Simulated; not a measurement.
# Pb2Bi2Cl2O4, PBE0: a self-consistent calculation at fixed positions

Program: an electronic-structure code (development build), plane waves with its own PAW datasets. The cell is strained, with displaced atoms. It was generated, and needn't be a real material.

## Input

Lengths are in Å, energies in eV and positions fractional. Keys for the starting density, mixing and convergence are left out.

```yaml
crystal:
  lattice:
    - [-5.695862, -0.00635, -0.002744]
    - [-0.006291, -5.636376, 0.00073]
    - [2.850961, 0.002362, 6.287202]
  atoms:
    - { symbol: Pb, position: [0.413217, 0.758341, 0.802422] }
    - { symbol: Pb, position: [0.594968, 0.256733, 0.235016] }
    - { symbol: Bi, position: [0.063174, 0.756247, 0.159612] }
    - { symbol: Bi, position: [0.88351, 0.291162, 0.795699] }
    - { symbol: Cl, position: [0.737921, 0.771062, 0.502257] }
    - { symbol: Cl, position: [0.276726, 0.255888, 0.497261] }
    - { symbol: O, position: [0.737212, 0.0166, 0.974648] }
    - { symbol: O, position: [0.201497, 0.510429, 0.958321] }
    - { symbol: O, position: [0.220093, 0.991052, 0.97357] }
    - { symbol: O, position: [0.748262, 0.500022, 0.97273] }
kpoints:
  mp_grid: { grid: [2, 2, 2], shift: [0, 0, 0] }
magnetization:
  spin_polarized: false
scf:
  occupations: { method: methfessel_paxton, width: 0.0598 }
hamiltonian:
  pseudopotentials: { kind: paw }
  xc: pbe0
basis:
  ecutwfc: 420
```

## Result

The hybrid ran on the mesh above. Its free energy and density were then corrected to a 4×3×3 mesh, by adding the change that a PBE run showed between the two meshes.

- Free energy: -53039.3138 eV per cell, -5303.9314 eV per atom (its zero depends on the PAW datasets)
- Valence electrons: 96
- k-points at the start of the run: 8
- Spin: not polarised

Electrons near each atom are the smooth valence density's integral over a sphere (radii in Å: Pb 1.40, Bi 1.40, Cl 1.28, O 0.95). The spheres may overlap, only waves up to 11 Å⁻¹ are summed, and the values aren't ionic charges.

| Atom | Electrons |
|---|---|
| Pb 1 | 11.96 |
| Pb 2 | 11.70 |
| Bi 3 | 12.62 |
| Bi 4 | 12.78 |
| Cl 5 | 6.20 |
| Cl 6 | 6.20 |
| O 7 | 5.65 |
| O 8 | 5.70 |
| O 9 | 5.62 |
| O 10 | 5.75 |

Long-wave Fourier components of the smooth valence density, as its integral over the cell times exp(-iG·r), in electrons:

| h k l | d, Å | Re | Im |
|---|---|---|---|
| 0 0 1 | 6.286 | 25.3 | 5.31 |
| 0 1 0 | 5.636 | -1.87 | 0.51 |
| 1 0 -1 | 5.190 | 7.26 | -0.98 |
| 1 0 0 | 5.186 | 1.75 | 3.98 |
| 0 1 1 | 4.197 | -1.65 | 2.51 |
| 0 1 -1 | 4.196 | 0.20 | 7.48 |
| 1 1 -1 | 3.822 | -15.4 | -0.38 |
| 1 1 0 | 3.821 | 9.37 | 0.65 |
| 1 -1 -1 | 3.814 | 10.6 | 3.03 |
| 1 -1 0 | 3.812 | -14.4 | -3.93 |
| 1 0 -2 | 3.377 | 5.89 | 2.07 |
| 1 0 1 | 3.374 | 6.66 | -0.88 |
| 0 0 2 | 3.143 | 0.58 | 7.17 |
| 1 1 -2 | 2.898 | -31.6 | 2.69 |

This state isn't known to be the ground state.
